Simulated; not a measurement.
# V3In3Tl3, a composed functional: a self-consistent calculation at fixed positions

Program: an electronic-structure code (development build), plane waves with its own PAW datasets. The cell is a known structure type with other elements put in, at an estimated volume. It was generated, and needn't be a real material.

## Input

Lengths are in Å, energies in eV and positions fractional. Keys for the starting density, mixing and convergence are left out.

```yaml
crystal:
  lattice:
    - [3.758234, 6.509451, 0.0]
    - [-3.758234, 6.509451, 0.0]
    - [0.0, 0.0, 4.643367]
  atoms:
    - { symbol: V, position: [0.56823, 0.43177, 0.0] }
    - { symbol: V, position: [0.43177, 0.0, 0.0] }
    - { symbol: V, position: [0.0, 0.56823, 0.0] }
    - { symbol: In, position: [0.0, 0.0, 0.0] }
    - { symbol: Tl, position: [0.2428, 0.7572, 0.5] }
    - { symbol: Tl, position: [0.7572, 0.0, 0.5] }
    - { symbol: Tl, position: [0.0, 0.2428, 0.5] }
    - { symbol: In, position: [0.3333, 0.3334, 0.5] }
    - { symbol: In, position: [0.6667, 0.6666, 0.5] }
kpoints:
  mp_grid: { grid: [3, 3, 4], shift: [0.0, 0.0, 0.5] }
magnetization:
  spin_polarized: false
scf:
  occupations: { method: fermi_dirac }
  lower_state_search: "off"
hamiltonian:
  pseudopotentials: { kind: paw }
  xc: { exchange: rpw86, correlation: pbe }
basis:
  ecutwfc: 420
```

## Result

- Free energy: -60312.5045 eV per cell, -6701.3894 eV per atom (its zero depends on the PAW datasets)
- Energy extrapolated to zero smearing: -60312.1620 eV per cell
- Valence electrons: 117
- k-points at the start of the run: 8
- Spin: not polarised

Electrons near each atom are the smooth valence density's integral over a sphere (radii in Å: V 1.40, In 1.40, Tl 1.40). The spheres may overlap, only waves up to 11 Å⁻¹ are summed, and the values aren't ionic charges.

| Atom | Electrons |
|---|---|
| V 1 | 11.57 |
| V 2 | 11.57 |
| V 3 | 11.57 |
| In 4 | 11.54 |
| Tl 5 | 11.37 |
| Tl 6 | 11.38 |
| Tl 7 | 11.37 |
| In 8 | 11.49 |
| In 9 | 11.49 |

Long-wave Fourier components of the smooth valence density, as its integral over the cell times exp(-iG·r), in electrons:

| h k l | d, Å | Re | Im |
|---|---|---|---|
| 0 1 0 | 6.510 | 2.60 | 0.00 |
| 1 1 0 | 6.510 | 2.61 | 0.00 |
| 1 0 0 | 6.510 | 2.61 | 0.00 |
| 0 0 1 | 4.643 | -7.68 | 0.00 |
| 0 1 1 | 3.780 | 0.87 | 0.00 |
| 0 1 -1 | 3.780 | 0.87 | 0.00 |
| 1 0 1 | 3.780 | 0.86 | 0.00 |
| 1 0 -1 | 3.780 | 0.86 | 0.00 |
| 1 1 1 | 3.780 | 0.86 | 0.00 |
| 1 1 -1 | 3.780 | 0.86 | 0.00 |
| 1 2 0 | 3.758 | 8.17 | 1.10 |
| 1 -1 0 | 3.758 | 8.17 | 1.10 |
| 2 1 0 | 3.758 | 8.17 | -1.10 |
| 0 2 0 | 3.255 | 12.7 | 0.00 |

This state isn't known to be the ground state.
